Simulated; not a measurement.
# Ba2FeO6, r2SCAN: a self-consistent calculation at fixed positions

Program: an electronic-structure code (development build), plane waves with its own PAW datasets. The cell is a crystal's, with a point defect. It was generated, and needn't be a real material.

## Input

Lengths are in Å, energies in eV and positions fractional. Keys for the starting density, mixing and convergence are left out.

```yaml
crystal:
  lattice:
    - [-0.014677, 4.125811, 4.098739]
    - [4.114425, 0.002665, 4.081397]
    - [4.118097, 4.112141, -0.001007]
  atoms:
    - { symbol: Ba, position: [0.274055, 0.168315, 0.231638] }
    - { symbol: Ba, position: [0.722719, 0.750821, 0.71871] }
    - { symbol: Fe, position: [0.467618, 0.490415, 0.530824] }
    - { symbol: O, position: [0.73, 0.263236, 0.270323] }
    - { symbol: O, position: [0.267502, 0.753394, 0.243392] }
    - { symbol: O, position: [0.336662, 0.675721, 0.778243] }
    - { symbol: O, position: [0.751619, 0.24871, 0.778104] }
    - { symbol: O, position: [0.248158, 0.329802, 0.674279] }
    - { symbol: O, position: [0.772853, 0.765782, 0.222401] }
kpoints:
  mp_grid: { grid: [4, 4, 4], shift: [0.5, 0.0, 0.5] }
magnetization:
  spin_polarized: false
scf:
  occupations: { method: fermi_dirac }
  lower_state_search: "off"
hamiltonian:
  pseudopotentials: { kind: paw }
  xc: r2scan
basis:
  ecutwfc: 500
```

## Result

- Free energy: -19820.9180 eV per cell, -2202.3242 eV per atom (its zero depends on the PAW datasets)
- Energy extrapolated to zero smearing: -19820.7330 eV per cell
- Valence electrons: 72
- k-points at the start of the run: 32
- Spin: not polarised

Electrons near each atom are the smooth valence density's integral over a sphere (radii in Å: Ba 1.40, Fe 1.40, O 0.95). The spheres may overlap, only waves up to 11 Å⁻¹ are summed, and the values aren't ionic charges.

| Atom | Electrons |
|---|---|
| Ba 1 | 7.40 |
| Ba 2 | 7.43 |
| Fe 3 | 17.03 |
| O 4 | 5.44 |
| O 5 | 5.49 |
| O 6 | 5.55 |
| O 7 | 5.39 |
| O 8 | 5.68 |
| O 9 | 5.37 |

Long-wave Fourier components of the smooth valence density, as its integral over the cell times exp(-iG·r), in electrons:

| h k l | d, Å | Re | Im |
|---|---|---|---|
| 1 0 0 | 4.764 | -18.3 | -1.91 |
| 0 0 1 | 4.743 | -13.7 | 1.75 |
| 1 1 1 | 4.741 | -12.4 | -1.41 |
| 0 1 0 | 4.737 | -15.1 | 0.17 |
| 0 1 1 | 4.124 | 13.7 | -6.81 |
| 1 0 1 | 4.118 | 10.9 | -1.18 |
| 1 1 0 | 4.090 | 13.3 | 3.39 |
| 1 -1 0 | 2.918 | 9.48 | 5.38 |
| 1 0 -1 | 2.910 | 8.86 | 7.16 |
| 1 1 2 | 2.910 | 7.91 | 9.04 |
| 2 1 1 | 2.908 | 6.78 | 5.35 |
| 1 2 1 | 2.898 | 7.69 | 6.70 |
| 0 1 -1 | 2.896 | 9.30 | 10.4 |
| 1 -1 -1 | 2.490 | -3.81 | -5.26 |

This state isn't known to be the ground state.
